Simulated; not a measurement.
# Mn2Os2As2, PBE with spin-orbit coupling: a self-consistent calculation at fixed positions

Program: an electronic-structure code (development build), plane waves with its own PAW datasets. The cell is a known structure type with other elements put in, at an estimated volume. It was generated, and needn't be a real material.

## Input

Lengths are in Å, energies in eV and positions fractional. Keys for the starting density, mixing and convergence are left out.

```yaml
crystal:
  lattice:
    - [3.751986, 0.0, 0.0]
    - [0.0, 3.751986, 0.0]
    - [0.0, 0.0, 6.53523]
  atoms:
    - { symbol: Mn, position: [0.0, 0.5, 0.351] }
    - { symbol: Mn, position: [0.5, 0.0, 0.649] }
    - { symbol: Os, position: [0.0, 0.0, 0.0] }
    - { symbol: Os, position: [0.5, 0.5, 0.0] }
    - { symbol: As, position: [0.0, 0.5, 0.727] }
    - { symbol: As, position: [0.5, 0.0, 0.273] }
kpoints:
  mp_grid: { grid: [5, 5, 3], shift: [0.0, 0.0, 0.5] }
magnetization:
  noncollinear: true
  spin_orbit: true
scf:
  occupations: { method: fermi_dirac }
hamiltonian:
  pseudopotentials: { kind: paw_fr }
  xc: pbe
basis:
  ecutwfc: 420
```

## Result

- Free energy: -40335.0586 eV per cell, -6722.5098 eV per atom (its zero depends on the PAW datasets)
- Energy extrapolated to zero smearing: -40334.9020 eV per cell
- Valence electrons: 92
- k-points at the start of the run: 12
- Spin: spinor wavefunctions, with every site's spin moment under 0.01 μB

Electrons near each atom are the smooth valence density's integral over a sphere (radii in Å: Mn 1.40, Os 1.40, As 1.40). The spheres may overlap, only waves up to 11 Å⁻¹ are summed, and the values aren't ionic charges.

| Atom | Electrons |
|---|---|
| Mn 1 | 14.37 |
| Mn 2 | 14.37 |
| Os 3 | 15.07 |
| Os 4 | 15.07 |
| As 5 | 14.45 |
| As 6 | 14.45 |

Long-wave Fourier components of the smooth valence density, as its integral over the cell times exp(-iG·r), in electrons:

| h k l | d, Å | Re | Im |
|---|---|---|---|
| 0 0 1 | 6.535 | 7.91 | 0.00 |
| 0 0 2 | 3.268 | -6.98 | 0.00 |
| 0 1 1 | 3.254 | 0.00 | -3.25 |
| 0 1 -1 | 3.254 | 0.00 | 3.25 |
| 1 0 1 | 3.254 | 0.00 | 3.25 |
| 1 0 -1 | 3.254 | 0.00 | -3.25 |
| 1 1 0 | 2.653 | -21.8 | 0.00 |
| 1 -1 0 | 2.653 | -21.8 | 0.00 |
| 0 1 2 | 2.464 | 0.00 | -12.3 |
| 0 1 -2 | 2.464 | 0.00 | 12.3 |
| 1 0 2 | 2.464 | 0.00 | 12.3 |
| 1 0 -2 | 2.464 | 0.00 | -12.3 |
| 1 1 1 | 2.458 | 27.4 | 0.00 |
| 1 1 -1 | 2.458 | 27.4 | 0.00 |

A later search on this cell and these settings reached a state 283 meV per atom lower, so the state above isn't the ground state.
